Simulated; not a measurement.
# F6CuSn, PBE: a self-consistent calculation at fixed positions

Program: an electronic-structure code (development build), plane waves with its own PAW datasets. The cell is strained, with displaced atoms. It was generated, and needn't be a real material.

## Input

Lengths are in Å, energies in eV and positions fractional. Keys for the starting density, mixing and convergence are left out.

```yaml
crystal:
  lattice:
    - [2.554203, 4.490124, 0.018044]
    - [-2.575088, 4.502182, 0.046872]
    - [-2.594013, 1.538399, 4.574858]
  atoms:
    - { symbol: F, position: [0.387777, 0.603239, 0.24685] }
    - { symbol: F, position: [0.954153, 0.176537, 0.229139] }
    - { symbol: F, position: [0.813964, 0.72331, 0.295704] }
    - { symbol: F, position: [0.56926, 0.374655, 0.76235] }
    - { symbol: F, position: [0.951186, 0.825556, 0.775768] }
    - { symbol: F, position: [0.126592, 0.21824, 0.706738] }
    - { symbol: Cu, position: [0.495322, 0.962898, 0.488092] }
    - { symbol: Sn, position: [0.005068, 0.011015, 0.982014] }
kpoints:
  mp_grid: { grid: [4, 5, 4], shift: [0.0, 0.0, 0.5] }
magnetization:
  spin_polarized: false
scf:
  occupations: { method: fermi_dirac, width: 0.012 }
  lower_state_search: "off"
hamiltonian:
  pseudopotentials: { kind: paw }
  xc: pbe
basis:
  ecutwfc: 420
```

## Result

- Free energy: -17494.6017 eV per cell, -2186.8252 eV per atom (its zero depends on the PAW datasets)
- Energy extrapolated to zero smearing: -17494.5949 eV per cell
- Valence electrons: 75
- k-points at the start of the run: 40
- Spin: not polarised

Electrons near each atom are the smooth valence density's integral over a sphere (radii in Å: F 0.96, Cu 1.40, Sn 1.40). The spheres may overlap, only waves up to 11 Å⁻¹ are summed, and the values aren't ionic charges.

| Atom | Electrons |
|---|---|
| F 1 | 6.77 |
| F 2 | 6.74 |
| F 3 | 6.61 |
| F 4 | 6.72 |
| F 5 | 6.73 |
| F 6 | 6.87 |
| Cu 7 | 17.62 |
| Sn 8 | 14.08 |

Long-wave Fourier components of the smooth valence density, as its integral over the cell times exp(-iG·r), in electrons:

| h k l | d, Å | Re | Im |
|---|---|---|---|
| 0 0 1 | 4.549 | -7.06 | -0.08 |
| 0 1 1 | 4.264 | 3.96 | -1.84 |
| 1 1 0 | 4.252 | 2.34 | -4.76 |
| 1 0 0 | 4.224 | 2.24 | 2.78 |
| 1 1 1 | 3.780 | 22.0 | 5.65 |
| 1 0 -1 | 3.730 | 21.2 | -2.72 |
| 0 1 0 | 3.707 | 20.9 | 2.36 |
| 0 1 2 | 2.733 | 15.9 | 5.84 |
| 1 0 1 | 2.703 | 23.0 | 3.03 |
| 1 1 -1 | 2.699 | 29.0 | 3.24 |
| 1 2 1 | 2.593 | 11.8 | 3.04 |
| 2 1 0 | 2.583 | 7.10 | -2.61 |
| 1 -1 -1 | 2.564 | 5.73 | -7.66 |
| 1 1 2 | 2.348 | -17.2 | -6.01 |

This state isn't known to be the ground state.
